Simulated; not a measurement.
# Pd2YSi2, r2SCAN with spin-orbit coupling: a self-consistent calculation at fixed positions

Program: an electronic-structure code (development build), plane waves with its own PAW datasets. The cell is a known structure type with other elements put in, then strained and with its atoms displaced. It was generated, and needn't be a real material.

## Input

Lengths are in Å, energies in eV and positions fractional. Keys for the starting density, mixing and convergence are left out.

```yaml
crystal:
  lattice:
    - [0.016867, 4.151013, 0.060016]
    - [4.179584, 0.016867, -0.037239]
    - [2.141429, 2.014311, -4.929341]
  atoms:
    - { symbol: Pd, position: [0.782585, 0.254887, 0.526963] }
    - { symbol: Pd, position: [0.233035, 0.777216, 0.494026] }
    - { symbol: "Y", position: [0.015593, 0.910704, 0.012425] }
    - { symbol: Si, position: [0.340031, 0.337606, 0.265794] }
    - { symbol: Si, position: [0.629288, 0.637206, 0.734766] }
kpoints:
  mp_grid: { grid: [5, 5, 4], shift: [0.0, 0.0, 0.5] }
magnetization:
  noncollinear: true
  spin_orbit: true
scf:
  occupations: { method: fermi_dirac, width: 0.0313 }
hamiltonian:
  pseudopotentials: { kind: paw_fr }
  xc: r2scan
basis:
  ecutwfc: 500
```

## Result

- Free energy: -19093.3966 eV per cell, -3818.6793 eV per atom (its zero depends on the PAW datasets)
- Energy extrapolated to zero smearing: -19093.3926 eV per cell
- Valence electrons: 55
- k-points at the start of the run: 50
- Spin: spinor wavefunctions, with every site's spin moment under 0.01 μB

Electrons near each atom are the smooth valence density's integral over a sphere (radii in Å: Pd 1.40, Y 1.40, Si 1.40). The spheres may overlap, only waves up to 11 Å⁻¹ are summed, and the values aren't ionic charges.

| Atom | Electrons |
|---|---|
| Pd 1 | 17.79 |
| Pd 2 | 17.80 |
| Y 3 | 8.82 |
| Si 4 | 3.95 |
| Si 5 | 3.83 |

Long-wave Fourier components of the smooth valence density, as its integral over the cell times exp(-iG·r), in electrons:

| h k l | d, Å | Re | Im |
|---|---|---|---|
| 0 0 1 | 4.939 | -22.7 | 1.37 |
| 0 1 1 | 3.874 | 4.01 | 2.80 |
| 1 0 0 | 3.865 | 8.63 | -1.11 |
| 0 1 0 | 3.824 | 5.35 | 3.22 |
| 1 0 1 | 3.787 | -3.12 | -0.61 |
| 1 1 1 | 2.957 | -15.4 | 7.22 |
| 1 -1 0 | 2.932 | -16.4 | -4.23 |
| 1 0 -1 | 2.616 | 4.41 | 0.01 |
| 0 1 2 | 2.609 | 2.23 | 2.46 |
| 0 1 -1 | 2.564 | 0.92 | 2.78 |
| 1 -1 -1 | 2.558 | 23.3 | 0.04 |
| 1 1 0 | 2.546 | 23.2 | -1.23 |
| 1 0 2 | 2.544 | 11.9 | -2.25 |
| 1 1 2 | 2.528 | 22.4 | -4.08 |

This state isn't known to be the ground state.
